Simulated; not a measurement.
# TaAuN2, LDA with spin-orbit coupling: a self-consistent calculation at fixed positions

Program: an electronic-structure code (development build), plane waves with its own PAW datasets. The cell is a known structure type with other elements put in, at an estimated volume. It was generated, and needn't be a real material.

## Input

Lengths are in Å, energies in eV and positions fractional. Keys for the starting density, mixing and convergence are left out.

```yaml
crystal:
  lattice:
    - [3.263726, 0.0, 0.0]
    - [-1.631863, 2.826474, 0.0]
    - [0.0, -1.884312, 6.049413]
  atoms:
    - { symbol: Ta, position: [0.5, 0.0, 0.5] }
    - { symbol: Au, position: [0.0, 0.0, 0.0] }
    - { symbol: "N", position: [0.119, 0.238, 0.357] }
    - { symbol: "N", position: [0.881, 0.762, 0.643] }
kpoints:
  mp_grid: { grid: [6, 7, 3], shift: [0.0, 0.5, 0.5] }
magnetization:
  noncollinear: true
  spin_orbit: true
scf:
  occupations: { method: fermi_dirac }
hamiltonian:
  pseudopotentials: { kind: paw_fr }
  xc: lda
basis:
  ecutwfc: 420
```

## Result

- Free energy: -23354.3462 eV per cell, -5838.5866 eV per atom (its zero depends on the PAW datasets)
- Energy extrapolated to zero smearing: -23354.3450 eV per cell
- Valence electrons: 42
- k-points at the start of the run: 64
- Spin: spinor wavefunctions, with every site's spin moment under 0.01 μB

Electrons near each atom are the smooth valence density's integral over a sphere (radii in Å: Ta 1.40, Au 1.40, N 1.02). The spheres may overlap, only waves up to 11 Å⁻¹ are summed, and the values aren't ionic charges.

| Atom | Electrons |
|---|---|
| Ta 1 | 11.70 |
| Au 2 | 17.76 |
| N 3 | 5.05 |
| N 4 | 5.05 |

Long-wave Fourier components of the smooth valence density, as its integral over the cell times exp(-iG·r), in electrons:

| h k l | d, Å | Re | Im |
|---|---|---|---|
| 0 0 1 | 6.049 | 0.40 | 0.00 |
| 0 0 2 | 3.025 | 16.9 | 0.00 |
| 1 0 0 | 2.793 | 9.70 | 0.00 |
| 0 1 -1 | 2.793 | 9.70 | 0.00 |
| 1 -1 0 | 2.793 | 9.70 | 0.00 |
| 1 0 -1 | 2.699 | 16.6 | 0.00 |
| 1 -1 1 | 2.699 | 16.6 | 0.00 |
| 0 1 0 | 2.699 | 16.6 | 0.00 |
| 1 0 1 | 2.399 | 8.57 | 0.00 |
| 1 -1 -1 | 2.399 | 8.57 | 0.00 |
| 0 1 -2 | 2.399 | 8.57 | 0.00 |
| 1 0 -2 | 2.230 | -0.04 | 0.00 |
| 1 -1 2 | 2.230 | -0.04 | 0.00 |
| 0 1 1 | 2.230 | -0.04 | 0.00 |

This state isn't known to be the ground state.
